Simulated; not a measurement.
# Ca2In4As4, a composed functional: a self-consistent calculation at fixed positions

Program: an electronic-structure code (development build), plane waves with its own PAW datasets. The cell is a known structure type with other elements put in, then strained and with its atoms displaced. It was generated, and needn't be a real material.

## Input

Lengths are in Å, energies in eV and positions fractional. Keys for the starting density, mixing and convergence are left out.

```yaml
crystal:
  lattice:
    - [2.0898, 3.609224, -0.019242]
    - [-1.909323, 3.505026, -0.045085]
    - [0.111852, -0.160747, 17.877135]
  atoms:
    - { symbol: Ca, position: [0.984719, 0.996103, 0.490691] }
    - { symbol: Ca, position: [0.972318, 0.998711, 0.000283] }
    - { symbol: In, position: [0.657932, 0.674766, 0.329648] }
    - { symbol: In, position: [0.343307, 0.323595, 0.829922] }
    - { symbol: In, position: [0.673724, 0.643713, 0.161765] }
    - { symbol: In, position: [0.311664, 0.324715, 0.670582] }
    - { symbol: As, position: [0.350322, 0.321294, 0.389239] }
    - { symbol: As, position: [0.698224, 0.643549, 0.892737] }
    - { symbol: As, position: [0.370953, 0.330916, 0.099541] }
    - { symbol: As, position: [0.67848, 0.647451, 0.606599] }
kpoints:
  mp_grid: { grid: [3, 3, 1], shift: [0, 0, 0] }
magnetization:
  spin_polarized: false
scf:
  occupations: { method: methfessel_paxton, width: 0.0616 }
hamiltonian:
  pseudopotentials: { kind: paw }
  xc: { preset: r2scan0, exx: 0.159 }
basis:
  ecutwfc: 500
```

## Result

The hybrid ran on the mesh above. Its free energy and density were then corrected to a 5×5×1 mesh, by adding the change that an r2SCAN run showed between the two meshes.

- Free energy: -45552.8792 eV per cell, -4555.2879 eV per atom (its zero depends on the PAW datasets)
- Valence electrons: 132
- k-points at the start of the run: 5
- Spin: not polarised

Electrons near each atom are the smooth valence density's integral over a sphere (radii in Å: Ca 1.40, In 1.40, As 1.40). The spheres may overlap, only waves up to 11 Å⁻¹ are summed, and the values aren't ionic charges.

| Atom | Electrons |
|---|---|
| Ca 1 | 8.39 |
| Ca 2 | 8.45 |
| In 3 | 11.57 |
| In 4 | 11.55 |
| In 5 | 11.54 |
| In 6 | 11.54 |
| As 7 | 14.39 |
| As 8 | 14.32 |
| As 9 | 14.38 |
| As 10 | 14.28 |

Long-wave Fourier components of the smooth valence density, as its integral over the cell times exp(-iG·r), in electrons:

| h k l | d, Å | Re | Im |
|---|---|---|---|
| 0 0 1 | 17.874 | 1.25 | 0.05 |
| 0 0 2 | 8.937 | 6.69 | 0.93 |
| 0 0 3 | 5.958 | 2.60 | -3.40 |
| 0 0 4 | 4.468 | -47.5 | -2.64 |
| 0 0 5 | 3.575 | -2.40 | -2.08 |
| 1 0 0 | 3.562 | -27.2 | 5.04 |
| 1 1 0 | 3.553 | -25.4 | 1.87 |
| 1 1 -1 | 3.497 | 2.09 | 5.84 |
| 1 0 1 | 3.495 | 1.83 | 5.72 |
| 1 0 -1 | 3.491 | -3.38 | -1.41 |
| 1 1 1 | 3.473 | 0.69 | -2.06 |
| 0 1 0 | 3.408 | -27.9 | -2.87 |
| 0 1 -1 | 3.360 | -4.12 | 0.80 |
| 0 1 1 | 3.335 | 0.76 | -1.91 |

This state isn't known to be the ground state.
